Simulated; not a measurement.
# KMgBr3, PBE0: a self-consistent calculation at fixed positions

Program: an electronic-structure code (development build), plane waves with its own PAW datasets. The cell is a known structure type with other elements put in, at an estimated volume, with no exact symmetry. It was generated, and needn't be a real material.

## Input

Lengths are in Å, energies in eV and positions fractional. Keys for the starting density, mixing and convergence are left out.

```yaml
crystal:
  lattice:
    - [4.79248284, 0.02251565, -0.00165773]
    - [0.02251565, 4.72850325, 0.0179979]
    - [-0.00165773, 0.0179979, 4.72923629]
  atoms:
    - { symbol: K, position: [0.508485, 0.523451, 0.494242] }
    - { symbol: Mg, position: [0.008572, 0.004609, 0.981059] }
    - { symbol: Br, position: [0.492865, 0.988093, 0.99269] }
    - { symbol: Br, position: [0.981993, 0.503602, 0.993021] }
    - { symbol: Br, position: [0.995775, 0.99699, 0.483404] }
kpoints:
  mp_grid: { grid: [1, 1, 1], shift: [0, 0, 0] }
magnetization:
  spin_polarized: false
scf:
  occupations: { method: fermi_dirac, width: 0.0217 }
hamiltonian:
  pseudopotentials: { kind: paw }
  xc: pbe0
basis:
  ecutwfc: 420
```

## Result

The hybrid ran on the mesh above. Its free energy and density were then corrected to a 4×4×4 mesh, by adding the change that a PBE run showed between the two meshes.

- Free energy: -11824.5443 eV per cell, -2364.9089 eV per atom (its zero depends on the PAW datasets)
- Valence electrons: 40
- k-points at the start of the run: 1
- Spin: not polarised

Electrons near each atom are the smooth valence density's integral over a sphere (radii in Å: K 1.40, Mg 1.40, Br 1.40). The spheres may overlap, only waves up to 11 Å⁻¹ are summed, and the values aren't ionic charges.

| Atom | Electrons |
|---|---|
| K 1 | 7.85 |
| Mg 2 | 9.77 |
| Br 3 | 6.33 |
| Br 4 | 6.33 |
| Br 5 | 6.34 |

Long-wave Fourier components of the smooth valence density, as its integral over the cell times exp(-iG·r), in electrons:

| h k l | d, Å | Re | Im |
|---|---|---|---|
| 1 0 0 | 4.792 | 6.51 | 0.38 |
| 0 0 1 | 4.729 | 6.46 | 0.68 |
| 0 1 0 | 4.728 | 6.56 | 1.34 |
| 1 1 0 | 3.382 | 9.33 | -2.34 |
| 1 0 -1 | 3.367 | 9.28 | -1.28 |
| 1 0 1 | 3.365 | 9.40 | 0.14 |
| 0 1 1 | 3.357 | 9.34 | -0.04 |
| 1 -1 0 | 3.350 | 9.42 | -0.02 |
| 0 1 -1 | 3.331 | 9.23 | -1.48 |
| 1 1 1 | 2.757 | -5.04 | -0.10 |
| 1 1 -1 | 2.744 | -5.09 | -0.44 |
| 1 -1 -1 | 2.741 | -5.11 | -1.06 |
| 1 -1 1 | 2.726 | -4.90 | -0.70 |
| 2 0 0 | 2.396 | 15.2 | -0.49 |

This state isn't known to be the ground state.
